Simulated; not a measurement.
# Mg2Cu4O5, a composed functional +U: a self-consistent calculation at fixed positions

Program: an electronic-structure code (development build), plane waves with its own PAW datasets. The cell is a crystal's, with a point defect. It was generated, and needn't be a real material.

## Input

Lengths are in Å, energies in eV and positions fractional. Keys for the starting density, mixing and convergence are left out.

```yaml
crystal:
  lattice:
    - [3.887726, 0.016686, -0.059996]
    - [0.039003, 9.208638, -0.032605]
    - [-0.047847, -0.011124, 3.165694]
  atoms:
    - { symbol: Mg, position: [0.305818, 0.261839, 0.402515] }
    - { symbol: Mg, position: [0.801052, 0.775637, 0.644008] }
    - { symbol: Cu, position: [0.709708, 0.06769, 0.754465] }
    - { symbol: Cu, position: [0.747856, 0.41949, 0.871008] }
    - { symbol: Cu, position: [0.222938, 0.926367, 0.222445] }
    - { symbol: Cu, position: [0.221866, 0.586455, 0.170825] }
    - { symbol: O, position: [0.808015, 0.240322, 0.563411] }
    - { symbol: O, position: [0.266847, 0.7403, 0.486074] }
    - { symbol: O, position: [0.252362, 0.085997, 0.903254] }
    - { symbol: O, position: [0.276491, 0.407918, 0.863628] }
    - { symbol: O, position: [0.733645, 0.887776, 0.079487] }
kpoints:
  mp_grid: { grid: [5, 2, 6], shift: [0.0, 0.5, 0.0] }
magnetization:
  spin_polarized: false
scf:
  occupations: { method: fermi_dirac, width: 0.0185 }
  lower_state_search: "off"
hamiltonian:
  pseudopotentials: { kind: paw }
  xc: { exchange: { rpw86: 0.46, pbe: 0.54 }, correlation: pbe }
  hubbard:
    projectors: all-electron-ortho-atomic
    sites: [{ species: Cu, l: d, u: 7.7, j: 0.76 }]
basis:
  ecutwfc: 420
```

## Result

- Free energy: -33252.9150 eV per cell, -3022.9923 eV per atom (its zero depends on the PAW datasets)
- Energy extrapolated to zero smearing: -33252.9108 eV per cell
- Valence electrons: 126
- k-points at the start of the run: 30
- Spin: not polarised

Electrons near each atom are the smooth valence density's integral over a sphere (radii in Å: Mg 1.40, Cu 1.40, O 0.95). The spheres may overlap, only waves up to 11 Å⁻¹ are summed, and the values aren't ionic charges.

| Atom | Electrons |
|---|---|
| Mg 1 | 9.75 |
| Mg 2 | 10.25 |
| Cu 3 | 19.62 |
| Cu 4 | 19.19 |
| Cu 5 | 19.51 |
| Cu 6 | 19.32 |
| O 7 | 5.78 |
| O 8 | 5.80 |
| O 9 | 5.71 |
| O 10 | 5.75 |
| O 11 | 5.80 |

Eigenvalues of the Hubbard occupation matrices (for one spin):

- Cu 3 3d: 0.81 0.98 0.99 1.00 1.00
- Cu 4 3d: 0.92 0.98 0.99 0.99 1.00
- Cu 5 3d: 0.83 0.99 0.99 0.99 1.00
- Cu 6 3d: 0.90 0.99 0.99 1.00 1.00

Long-wave Fourier components of the smooth valence density, as its integral over the cell times exp(-iG·r), in electrons:

| h k l | d, Å | Re | Im |
|---|---|---|---|
| 0 1 0 | 9.208 | 6.72 | -1.33 |
| 0 2 0 | 4.604 | 16.5 | 8.23 |
| 1 0 0 | 3.886 | 0.96 | -5.29 |
| 1 1 0 | 3.591 | 13.1 | 12.5 |
| 1 -1 0 | 3.570 | -17.9 | -1.81 |
| 0 0 1 | 3.164 | 11.9 | 4.72 |
| 0 3 0 | 3.069 | 3.29 | -3.97 |
| 0 1 -1 | 2.999 | -29.9 | -1.23 |
| 0 1 1 | 2.986 | 12.4 | 1.12 |
| 1 2 0 | 2.982 | -9.61 | 0.44 |
| 1 -2 0 | 2.958 | 7.43 | -2.30 |
| 0 2 -1 | 2.616 | 27.8 | 5.51 |
| 0 2 1 | 2.600 | 31.8 | 5.73 |
| 1 0 -1 | 2.491 | 50.0 | 5.09 |

This state isn't known to be the ground state.
